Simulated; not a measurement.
# S4Nb2Na2, a composed functional: a self-consistent calculation at fixed positions

Program: an electronic-structure code (development build), plane waves with its own PAW datasets. The cell matches entry 1538424 of the Crystallography Open Database, at 0.978 times its volume per atom.

## Input

Lengths are in Å, energies in eV and positions fractional. Keys for the starting density, mixing and convergence are left out.

```yaml
crystal:
  lattice:
    - [1.670529, 2.893439, 0.0]
    - [-1.670529, 2.893439, 0.0]
    - [0.0, 0.0, 14.412407]
  atoms:
    - { symbol: S, position: [0.3333, 0.3334, 0.142] }
    - { symbol: S, position: [0.6666, 0.6667, 0.642] }
    - { symbol: S, position: [0.3333, 0.3334, 0.358] }
    - { symbol: S, position: [0.6667, 0.6667, 0.858] }
    - { symbol: Nb, position: [0.0, 0.0, 0.25] }
    - { symbol: Nb, position: [0.0, 0.0, 0.75] }
    - { symbol: Na, position: [0.0, 0.0, 0.0] }
    - { symbol: Na, position: [0.0, 0.0, 0.5] }
kpoints:
  mp_grid: { grid: [4, 4, 1], shift: [0, 0, 0] }
magnetization:
  spin_polarized: false
scf:
  occupations: { method: cold, width: 0.0162 }
hamiltonian:
  pseudopotentials: { kind: paw }
  xc: { preset: r2scan0, exx: 0.315 }
basis:
  ecutwfc: 500
```

## Result

The hybrid ran on the mesh above. Its free energy and density were then corrected to a 6×6×2 mesh, by adding the change that an r2SCAN run showed between the two meshes.

- Free energy: -15735.2199 eV per cell, -1966.9025 eV per atom (its zero depends on the PAW datasets)
- Valence electrons: 68
- k-points at the start of the run: 7
- Spin: not polarised

Electrons near each atom are the smooth valence density's integral over a sphere (radii in Å: S 1.32, Nb 1.40, Na 1.40). The spheres may overlap, only waves up to 11 Å⁻¹ are summed, and the values aren't ionic charges.

| Atom | Electrons |
|---|---|
| S 1 | 5.59 |
| S 2 | 5.59 |
| S 3 | 5.59 |
| S 4 | 5.59 |
| Nb 5 | 11.44 |
| Nb 6 | 11.44 |
| Na 7 | 8.35 |
| Na 8 | 8.35 |

Long-wave Fourier components of the smooth valence density, as its integral over the cell times exp(-iG·r), in electrons:

| h k l | d, Å | Re | Im |
|---|---|---|---|
| 0 0 2 | 7.206 | -10.6 | 0.00 |
| 0 0 4 | 3.603 | 17.6 | 0.00 |
| 0 1 0 | 2.893 | 21.1 | 0.00 |
| 1 1 0 | 2.893 | 21.1 | 0.00 |
| 1 0 0 | 2.893 | 21.1 | 0.00 |
| 0 1 1 | 2.837 | -6.41 | 0.00 |
| 0 1 -1 | 2.837 | 6.41 | 0.00 |
| 1 1 1 | 2.837 | 6.41 | 0.00 |
| 1 1 -1 | 2.837 | -6.42 | 0.00 |
| 1 0 1 | 2.837 | -6.41 | 0.00 |
| 1 0 -1 | 2.837 | 6.42 | 0.00 |
| 0 1 2 | 2.685 | 1.92 | 0.00 |
| 0 1 -2 | 2.685 | 1.92 | 0.00 |
| 1 1 2 | 2.685 | 1.92 | 0.00 |

This state isn't known to be the ground state.
